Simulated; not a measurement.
# Ce3GaF6, a composed functional: a self-consistent calculation at fixed positions

Program: an electronic-structure code (development build), plane waves with its own PAW datasets. The cell is a known structure type with other elements put in, then strained and with its atoms displaced. It was generated, and needn't be a real material.

## Input

Lengths are in Å, energies in eV and positions fractional. Keys for the starting density, mixing and convergence are left out.

```yaml
crystal:
  lattice:
    - [-0.026159, 4.025765, 4.049753]
    - [4.094316, -0.071839, 4.095433]
    - [4.010913, 3.988041, 0.011564]
  atoms:
    - { symbol: Ce, position: [0.245144, 0.241221, 0.254309] }
    - { symbol: Ce, position: [0.761063, 0.747571, 0.744334] }
    - { symbol: Ce, position: [0.003877, 0.997783, 0.001024] }
    - { symbol: Ga, position: [0.50403, 0.499483, 0.494203] }
    - { symbol: F, position: [0.709334, 0.296112, 0.291656] }
    - { symbol: F, position: [0.292989, 0.708345, 0.288127] }
    - { symbol: F, position: [0.288198, 0.703093, 0.715404] }
    - { symbol: F, position: [0.708435, 0.289366, 0.71528] }
    - { symbol: F, position: [0.291134, 0.294393, 0.70528] }
    - { symbol: F, position: [0.71301, 0.71132, 0.286473] }
kpoints:
  mp_grid: { grid: [4, 4, 4], shift: [0.5, 0.0, 0.0] }
magnetization:
  spin_polarized: false
scf:
  occupations: { method: gaussian, width: 0.0756 }
  lower_state_search: "off"
hamiltonian:
  pseudopotentials: { kind: paw }
  xc: { exchange: rpbe, correlation: pbe }
total_charge: 2
basis:
  ecutwfc: 420
```

## Result

- Free energy: -28435.2529 eV per cell, -2843.5253 eV per atom (its zero depends on the PAW datasets)
- Energy extrapolated to zero smearing: -28435.2127 eV per cell
- Valence electrons: 89
- k-points at the start of the run: 32
- Spin: not polarised

Electrons near each atom are the smooth valence density's integral over a sphere (radii in Å: Ce 1.40, Ga 1.40, F 0.96). The spheres may overlap, only waves up to 11 Å⁻¹ are summed, and the values aren't ionic charges.

| Atom | Electrons |
|---|---|
| Ce 1 | 9.28 |
| Ce 2 | 9.27 |
| Ce 3 | 9.48 |
| Ga 4 | 16.76 |
| F 5 | 6.88 |
| F 6 | 6.86 |
| F 7 | 6.83 |
| F 8 | 6.84 |
| F 9 | 6.85 |
| F 10 | 6.84 |

Long-wave Fourier components of the smooth valence density, as its integral over the cell times exp(-iG·r), in electrons:

| h k l | d, Å | Re | Im |
|---|---|---|---|
| 0 1 0 | 4.763 | -12.6 | 0.09 |
| 1 0 0 | 4.693 | -11.6 | 0.09 |
| 1 1 1 | 4.652 | -13.3 | -0.25 |
| 0 0 1 | 4.635 | -12.5 | -0.42 |
| 1 1 0 | 4.066 | 17.2 | -0.04 |
| 0 1 1 | 4.064 | 17.3 | 0.15 |
| 1 0 1 | 4.042 | 17.1 | 0.24 |
| 1 -1 0 | 2.905 | 14.4 | -0.80 |
| 1 2 1 | 2.895 | 14.4 | 0.93 |
| 0 1 -1 | 2.878 | 13.8 | 0.57 |
| 2 1 1 | 2.855 | 13.6 | -0.02 |
| 1 0 -1 | 2.855 | 13.5 | -0.67 |
| 1 1 2 | 2.828 | 13.3 | 1.26 |
| 0 2 1 | 2.479 | -3.17 | -0.39 |

This state isn't known to be the ground state.
